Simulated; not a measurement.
# TbRb3, HSE06: a self-consistent calculation at fixed positions

Program: an electronic-structure code (development build), plane waves with its own PAW datasets. The cell is a known structure type with other elements put in, at an estimated volume. It was generated, and needn't be a real material.

## Input

Lengths are in Å, energies in eV and positions fractional. Keys for the starting density, mixing and convergence are left out.

```yaml
crystal:
  lattice:
    - [5.35771, 0.0, 0.0]
    - [0.0, 5.35771, 0.0]
    - [0.0, 0.0, 5.35771]
  atoms:
    - { symbol: Tb, position: [0.0, 0.0, 0.0] }
    - { symbol: Rb, position: [0.0, 0.5, 0.5] }
    - { symbol: Rb, position: [0.5, 0.0, 0.5] }
    - { symbol: Rb, position: [0.5, 0.5, 0.0] }
kpoints:
  mp_grid: { grid: [2, 2, 2], shift: [0, 0, 0] }
magnetization:
  spin_polarized: false
scf:
  occupations: { method: gaussian, width: 0.0428 }
hamiltonian:
  pseudopotentials: { kind: paw }
  xc: hse06
basis:
  ecutwfc: 420
```

## Result

The hybrid ran on the mesh above. Its free energy and density were then corrected to a 4×4×4 mesh, by adding the change that a PBE run showed between the two meshes.

- Free energy: -19743.2400 eV per cell, -4935.8100 eV per atom (its zero depends on the PAW datasets)
- Valence electrons: 46
- Spin: not polarised

Electrons near each atom are the smooth valence density's integral over a sphere (radii in Å: Tb 1.40, Rb 1.40). The spheres may overlap, only waves up to 11 Å⁻¹ are summed, and the values aren't ionic charges.

| Atom | Electrons |
|---|---|
| Tb 1 | 16.65 |
| Rb 2 | 7.53 |
| Rb 3 | 7.53 |
| Rb 4 | 7.53 |

Long-wave Fourier components of the smooth valence density, as its integral over the cell times exp(-iG·r), in electrons:

| h k l | d, Å | Re | Im |
|---|---|---|---|
| 0 0 1 | 5.358 | 9.01 | 0.00 |
| 0 1 0 | 5.358 | 9.02 | 0.00 |
| 1 0 0 | 5.358 | 9.04 | 0.00 |
| 0 1 1 | 3.788 | 7.97 | 0.00 |
| 0 1 -1 | 3.788 | 7.97 | 0.00 |
| 1 0 1 | 3.788 | 7.95 | 0.00 |
| 1 0 -1 | 3.788 | 7.95 | 0.00 |
| 1 1 0 | 3.788 | 7.95 | 0.00 |
| 1 -1 0 | 3.788 | 7.96 | 0.00 |
| 1 1 1 | 3.093 | 24.5 | 0.00 |
| 1 1 -1 | 3.093 | 24.5 | 0.00 |
| 1 -1 1 | 3.093 | 24.5 | 0.00 |
| 1 -1 -1 | 3.093 | 24.5 | 0.00 |
| 0 0 2 | 2.679 | 21.3 | 0.00 |

A later search on this cell and these settings reached a lower state, so the state above isn't the ground state.
